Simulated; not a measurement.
# Sb4Ce4Os4, PBE: a self-consistent calculation at fixed positions

Program: an electronic-structure code (development build), plane waves with its own PAW datasets. The cell is a known structure type with other elements put in, then strained and with its atoms displaced. It was generated, and needn't be a real material.

## Input

Lengths are in Å, energies in eV and positions fractional. Keys for the starting density, mixing and convergence are left out.

```yaml
crystal:
  lattice:
    - [18.187328, 0.000647, 0.001132]
    - [0.000148, 4.157219, 0.000267]
    - [0.00026, 0.000268, 4.170589]
  atoms:
    - { symbol: Sb, position: [0.508809, 0.66241, 0.202609] }
    - { symbol: Sb, position: [0.990708, 0.23267, 0.723041] }
    - { symbol: Sb, position: [0.001337, 0.767911, 0.280239] }
    - { symbol: Sb, position: [0.478523, 0.275089, 0.80853] }
    - { symbol: Ce, position: [0.360867, 0.353216, 0.255604] }
    - { symbol: Ce, position: [0.154629, 0.809995, 0.746318] }
    - { symbol: Ce, position: [0.858346, 0.214503, 0.266652] }
    - { symbol: Ce, position: [0.643168, 0.746279, 0.713521] }
    - { symbol: Os, position: [0.174872, 0.332716, 0.309146] }
    - { symbol: Os, position: [0.308734, 0.728169, 0.766297] }
    - { symbol: Os, position: [0.67773, 0.288042, 0.204875] }
    - { symbol: Os, position: [0.820123, 0.772344, 0.741332] }
kpoints:
  mp_grid: { grid: [1, 4, 4], shift: [0.0, 0.0, 0.0] }
magnetization:
  spin_polarized: false
scf:
  occupations: { method: fermi_dirac }
  lower_state_search: "off"
hamiltonian:
  pseudopotentials: { kind: paw }
  xc: pbe
basis:
  ecutwfc: 420
```

## Result

- Free energy: -97770.7722 eV per cell, -8147.5644 eV per atom (its zero depends on the PAW datasets)
- Energy extrapolated to zero smearing: -97770.4966 eV per cell
- Valence electrons: 172
- k-points at the start of the run: 10
- Spin: not polarised

Electrons near each atom are the smooth valence density's integral over a sphere (radii in Å: Sb 1.40, Ce 1.40, Os 1.40). The spheres may overlap, only waves up to 11 Å⁻¹ are summed, and the values aren't ionic charges.

| Atom | Electrons |
|---|---|
| Sb 1 | 13.40 |
| Sb 2 | 13.19 |
| Sb 3 | 13.18 |
| Sb 4 | 13.42 |
| Ce 5 | 9.53 |
| Ce 6 | 9.48 |
| Ce 7 | 9.43 |
| Ce 8 | 9.39 |
| Os 9 | 14.61 |
| Os 10 | 14.66 |
| Os 11 | 14.56 |
| Os 12 | 14.56 |

Long-wave Fourier components of the smooth valence density, as its integral over the cell times exp(-iG·r), in electrons:

| h k l | d, Å | Re | Im |
|---|---|---|---|
| 1 0 0 | 18.187 | 0.60 | -1.13 |
| 2 0 0 | 9.094 | 6.10 | 1.89 |
| 3 0 0 | 6.062 | -1.05 | 2.53 |
| 4 0 0 | 4.547 | 9.20 | 7.80 |
| 0 0 1 | 4.171 | 0.05 | 0.86 |
| 0 1 0 | 4.157 | -14.1 | 1.27 |
| 1 0 1 | 4.065 | -12.1 | 4.06 |
| 1 0 -1 | 4.065 | -17.0 | 2.19 |
| 1 1 0 | 4.053 | 16.1 | 9.04 |
| 1 -1 0 | 4.053 | 13.7 | 6.69 |
| 2 0 1 | 3.791 | -10.1 | -2.18 |
| 2 0 -1 | 3.791 | 17.2 | 6.83 |
| 2 1 0 | 3.781 | -4.55 | -2.75 |
| 2 -1 0 | 3.781 | 4.33 | 7.92 |

This state isn't known to be the ground state.
